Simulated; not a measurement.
# Bi2O2Br2, PBE: a self-consistent calculation at fixed positions

Program: an electronic-structure code (development build), plane waves with its own PAW datasets. The cell is strained, with displaced atoms. It was generated, and needn't be a real material.

## Input

Lengths are in Å, energies in eV and positions fractional. Keys for the starting density, mixing and convergence are left out.

```yaml
crystal:
  lattice:
    - [3.901522, -0.031109, -0.01408]
    - [-0.031109, 3.896285, 0.02121]
    - [-0.02913, 0.043881, 8.127126]
  atoms:
    - { symbol: Bi, position: [0.998258, 0.509112, 0.179707] }
    - { symbol: Bi, position: [0.496788, 0.982976, 0.837814] }
    - { symbol: O, position: [0.985815, 0.99354, 0.997788] }
    - { symbol: O, position: [0.469659, 0.47556, 0.02077] }
    - { symbol: Br, position: [0.020298, 0.488805, 0.67091] }
    - { symbol: Br, position: [0.47511, 0.042707, 0.350928] }
kpoints:
  mp_grid: { grid: [5, 5, 3], shift: [0.5, 0.5, 0.0] }
magnetization:
  spin_polarized: false
scf:
  occupations: { method: fermi_dirac }
  lower_state_search: "off"
hamiltonian:
  pseudopotentials: { kind: paw }
  xc: pbe
basis:
  ecutwfc: 420
```

## Result

- Free energy: -31495.5047 eV per cell, -5249.2508 eV per atom (its zero depends on the PAW datasets)
- Energy extrapolated to zero smearing: -31495.5047 eV per cell
- Valence electrons: 56
- k-points at the start of the run: 38
- Spin: not polarised

Electrons near each atom are the smooth valence density's integral over a sphere (radii in Å: Bi 1.40, O 0.95, Br 1.40). The spheres may overlap, only waves up to 11 Å⁻¹ are summed, and the values aren't ionic charges.

| Atom | Electrons |
|---|---|
| Bi 1 | 12.59 |
| Bi 2 | 12.57 |
| O 3 | 5.60 |
| O 4 | 5.60 |
| Br 5 | 6.11 |
| Br 6 | 6.11 |

Long-wave Fourier components of the smooth valence density, as its integral over the cell times exp(-iG·r), in electrons:

| h k l | d, Å | Re | Im |
|---|---|---|---|
| 0 0 1 | 8.127 | 17.7 | -0.92 |
| 0 0 2 | 4.063 | -4.42 | 0.53 |
| 1 0 0 | 3.901 | 0.09 | -1.79 |
| 0 1 0 | 3.896 | -0.12 | -0.37 |
| 0 1 1 | 3.528 | -0.43 | 11.3 |
| 1 0 -1 | 3.527 | -0.44 | 9.06 |
| 1 0 1 | 3.507 | -0.26 | -8.97 |
| 0 1 -1 | 3.498 | 1.61 | -9.52 |
| 0 1 2 | 2.827 | 2.15 | 17.1 |
| 1 0 -2 | 2.824 | -1.87 | 15.4 |
| 1 0 2 | 2.804 | -1.65 | -15.4 |
| 0 1 -2 | 2.797 | 2.23 | -18.3 |
| 1 -1 0 | 2.779 | -10.5 | -0.05 |
| 1 1 0 | 2.735 | -10.7 | 1.80 |

This state isn't known to be the ground state.
